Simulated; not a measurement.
# CuNiSb2, PBEsol +U with spin-orbit coupling: a self-consistent calculation at fixed positions

Program: an electronic-structure code (development build), plane waves with its own PAW datasets. The cell is strained, with displaced atoms. It was generated, and needn't be a real material.

## Input

Lengths are in Å, energies in eV and positions fractional. Keys for the starting density, mixing and convergence are left out.

```yaml
crystal:
  lattice:
    - [4.077117, -0.028074, 0.011613]
    - [-2.062871, 3.585842, -0.014072]
    - [0.01473, -0.012105, 5.127447]
  atoms:
    - { symbol: Cu, position: [0.043391, 0.040584, 0.962073], spin: 1, spin_axis: [0.00287, -0.00236, 0.99999] }
    - { symbol: Ni, position: [0.003533, 0.041811, 0.494133], spin: 2, spin_axis: [0.00287, -0.00236, 0.99999] }
    - { symbol: Sb, position: [0.299582, 0.624149, 0.307049] }
    - { symbol: Sb, position: [0.673416, 0.293576, 0.759609] }
kpoints:
  mp_grid: { grid: [5, 5, 4], shift: [0.5, 0.5, 0.5] }
magnetization:
  noncollinear: true
  spin_orbit: true
scf:
  occupations: { method: fermi_dirac }
hamiltonian:
  pseudopotentials: { kind: paw_fr }
  xc: pbesol
  hubbard:
    projectors: all-electron-ortho-atomic
    sites:
      - { species: Cu, l: d, u_eff: 6.09 }
      - { species: Ni, l: d, u_eff: 6.94 }
basis:
  ecutwfc: 420
```

## Result

- Free energy: -25211.6816 eV per cell, -6302.9204 eV per atom (its zero depends on the PAW datasets)
- Energy extrapolated to zero smearing: -25211.6573 eV per cell
- Valence electrons: 67
- k-points at the start of the run: 100
- Spin: spinor wavefunctions, with every site's spin moment under 0.01 μB

Electrons near each atom are the smooth valence density's integral over a sphere (radii in Å: Cu 1.40, Ni 1.38, Sb 1.40). The spheres may overlap, only waves up to 11 Å⁻¹ are summed, and the values aren't ionic charges.

| Atom | Electrons |
|---|---|
| Cu 1 | 18.80 |
| Ni 2 | 18.11 |
| Sb 3 | 13.15 |
| Sb 4 | 13.19 |

Eigenvalues of the Hubbard occupation matrices (spin and orbital together):

- Cu 1 3d: 0.97 0.97 0.98 0.98 0.98 0.98 0.99 0.99 0.99 0.99
- Ni 2 3d: 0.86 0.86 0.88 0.88 0.93 0.93 0.96 0.96 0.96 0.96

Long-wave Fourier components of the smooth valence density, as the integral over the cell of the density times exp(-iG·r), in electrons:

| h k l | d, Å | Re | Im |
|---|---|---|---|
| 0 0 1 | 5.127 | -3.09 | 4.21 |
| 0 1 0 | 3.571 | 19.6 | -10.4 |
| 1 -1 0 | 3.562 | 18.1 | 5.34 |
| 1 0 0 | 3.520 | 22.0 | -5.18 |
| 0 1 -1 | 2.937 | -12.3 | -8.87 |
| 1 -1 1 | 2.935 | 15.2 | -6.26 |
| 0 1 1 | 2.924 | 17.2 | 3.59 |
| 1 -1 -1 | 2.915 | -11.4 | -6.87 |
| 1 0 1 | 2.905 | -13.8 | 1.15 |
| 1 0 -1 | 2.898 | 14.9 | -1.43 |
| 0 0 2 | 2.564 | 11.1 | 13.1 |
| 1 -1 2 | 2.088 | 24.4 | 6.33 |
| 0 1 -2 | 2.087 | 26.1 | -5.83 |
| 0 1 2 | 2.078 | 24.9 | 0.05 |

This state isn't known to be the ground state.
